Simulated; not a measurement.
# Lu2Si2AlO8Ta2In2, PBE: a self-consistent calculation at fixed positions

Program: an electronic-structure code (development build), plane waves with its own PAW datasets. The cell is a stack of two films. It was generated, and needn't be a real material.

## Input

Lengths are in Å, energies in eV and positions fractional. Keys for the starting density, mixing and convergence are left out.

```yaml
crystal:
  lattice:
    - [5.32844, -0.016143, -0.020673]
    - [0.448421, 5.144743, 0.046284]
    - [-0.037254, 0.090302, 9.334257]
  atoms:
    - { symbol: Lu, position: [0.741968, 0.104729, 0.055125] }
    - { symbol: Lu, position: [0.318605, 0.686886, 0.058665] }
    - { symbol: Si, position: [0.832466, 0.595616, 0.159799] }
    - { symbol: Si, position: [0.542438, 0.873776, 0.319099] }
    - { symbol: Al, position: [0.183488, 0.239366, 0.245448] }
    - { symbol: O, position: [0.774762, 0.929633, 0.479159] }
    - { symbol: O, position: [0.052308, 0.456203, 0.46701] }
    - { symbol: O, position: [0.558614, 0.463707, 0.896721] }
    - { symbol: O, position: [0.255543, 0.937705, 0.906589] }
    - { symbol: O, position: [0.230094, 0.985872, 0.634275] }
    - { symbol: O, position: [0.604527, 0.386999, 0.636388] }
    - { symbol: O, position: [0.099497, 0.40283, 0.742761] }
    - { symbol: O, position: [0.719663, 0.976513, 0.749086] }
    - { symbol: Ta, position: [0.413922, 0.185029, 0.779474] }
    - { symbol: Ta, position: [0.908455, 0.184095, 0.596379] }
    - { symbol: In, position: [0.407733, 0.679043, 0.50906] }
    - { symbol: In, position: [0.909202, 0.69517, 0.87198] }
kpoints:
  mp_grid: { grid: [4, 4, 2], shift: [0.0, 0.0, 0.5] }
magnetization:
  spin_polarized: false
scf:
  occupations: { method: fermi_dirac }
  lower_state_search: "off"
hamiltonian:
  pseudopotentials: { kind: paw }
  xc: pbe
basis:
  ecutwfc: 420
```

## Result

- Free energy: -66877.0233 eV per cell, -3933.9425 eV per atom (its zero depends on the PAW datasets)
- Energy extrapolated to zero smearing: -66876.9263 eV per cell
- Valence electrons: 161
- k-points at the start of the run: 16
- Spin: not polarised

Electrons near each atom are the smooth valence density's integral over a sphere (radii in Å: Lu 1.40, Si 1.40, Al 1.40, O 0.95, Ta 1.40, In 1.40). The spheres may overlap, only waves up to 11 Å⁻¹ are summed, and the values aren't ionic charges.

| Atom | Electrons |
|---|---|
| Lu 1 | 22.99 |
| Lu 2 | 23.39 |
| Si 3 | 3.39 |
| Si 4 | 3.72 |
| Al 5 | 1.89 |
| O 6 | 5.72 |
| O 7 | 5.59 |
| O 8 | 5.72 |
| O 9 | 5.82 |
| O 10 | 5.84 |
| O 11 | 5.88 |
| O 12 | 5.80 |
| O 13 | 5.87 |
| Ta 14 | 12.10 |
| Ta 15 | 11.99 |
| In 16 | 11.70 |
| In 17 | 11.77 |

Long-wave Fourier components of the smooth valence density, as its integral over the cell times exp(-iG·r), in electrons:

| h k l | d, Å | Re | Im |
|---|---|---|---|
| 0 0 1 | 9.333 | 23.8 | 27.6 |
| 1 0 0 | 5.309 | -10.2 | 3.77 |
| 0 1 0 | 5.145 | 9.82 | 5.88 |
| 0 0 2 | 4.666 | 33.2 | -21.9 |
| 1 0 -1 | 4.634 | -10.1 | -0.55 |
| 1 0 1 | 4.596 | -8.02 | 4.36 |
| 0 1 1 | 4.543 | 19.0 | 13.1 |
| 0 1 -1 | 4.470 | -8.42 | 8.56 |
| 1 1 0 | 3.861 | 26.7 | 14.1 |
| 1 1 1 | 3.577 | 16.8 | 8.77 |
| 1 1 -1 | 3.558 | 16.7 | 31.1 |
| 1 -1 0 | 3.549 | -24.1 | 27.4 |
| 1 0 -2 | 3.522 | -5.77 | -1.78 |
| 0 1 2 | 3.490 | -10.6 | 10.0 |

This state isn't known to be the ground state.
